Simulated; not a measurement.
# IrLiGa2, PBE with spin-orbit coupling: a self-consistent calculation at fixed positions

Program: an electronic-structure code (development build), plane waves with its own PAW datasets. The cell is a known structure type with other elements put in, at an estimated volume. It was generated, and needn't be a real material.

## Input

Lengths are in Å, energies in eV and positions fractional. Keys for the starting density, mixing and convergence are left out.

```yaml
crystal:
  lattice:
    - [0.0, 2.96623455, 2.96623455]
    - [2.96623455, 0.0, 2.96623455]
    - [2.96623455, 2.96623455, 0.0]
  atoms:
    - { symbol: Ir, position: [0.0, 0.0, 0.0], spin: 1, spin_axis: [0.70711, 0.70711, 0.0] }
    - { symbol: Li, position: [0.5, 0.5, 0.5] }
    - { symbol: Ga, position: [0.25, 0.25, 0.25] }
    - { symbol: Ga, position: [0.75, 0.75, 0.75] }
kpoints:
  mp_grid: { grid: [5, 5, 5], shift: [0.0, 0.0, 0.0] }
magnetization:
  noncollinear: true
  spin_orbit: true
scf:
  occupations: { method: fermi_dirac, width: 0.0523 }
hamiltonian:
  pseudopotentials: { kind: paw_fr }
  xc: pbe
basis:
  ecutwfc: 420
```

## Result

- Free energy: -19739.7940 eV per cell, -4934.9485 eV per atom (its zero depends on the PAW datasets)
- Energy extrapolated to zero smearing: -19739.7868 eV per cell
- Valence electrons: 46
- k-points at the start of the run: 27
- Spin: spinor wavefunctions, with every site's spin moment under 0.01 μB

Electrons near each atom are the smooth valence density's integral over a sphere (radii in Å: Ir 1.40, Li 1.40, Ga 1.40). The spheres may overlap, only waves up to 11 Å⁻¹ are summed, and the values aren't ionic charges.

| Atom | Electrons |
|---|---|
| Ir 1 | 16.41 |
| Li 2 | 3.45 |
| Ga 3 | 12.39 |
| Ga 4 | 12.39 |

Long-wave Fourier components of the smooth valence density, as the integral over the cell of the density times exp(-iG·r), in electrons:

| h k l | d, Å | Re | Im |
|---|---|---|---|
| 0 0 1 | 3.425 | 9.21 | 0.00 |
| 0 1 0 | 3.425 | 9.21 | 0.00 |
| 1 0 0 | 3.425 | 9.21 | 0.00 |
| 1 1 1 | 3.425 | 9.21 | 0.00 |
| 0 1 1 | 2.966 | -6.30 | 0.00 |
| 1 0 1 | 2.966 | -6.30 | 0.00 |
| 1 1 0 | 2.966 | -6.30 | 0.00 |
| 0 1 -1 | 2.097 | 22.0 | 0.00 |
| 1 0 -1 | 2.097 | 22.0 | 0.00 |
| 1 1 2 | 2.097 | 22.0 | 0.00 |
| 1 2 1 | 2.097 | 22.0 | 0.00 |
| 1 -1 0 | 2.097 | 22.0 | 0.00 |
| 2 1 1 | 2.097 | 22.0 | 0.00 |
| 1 1 -1 | 1.789 | 3.09 | 0.00 |

This state isn't known to be the ground state.
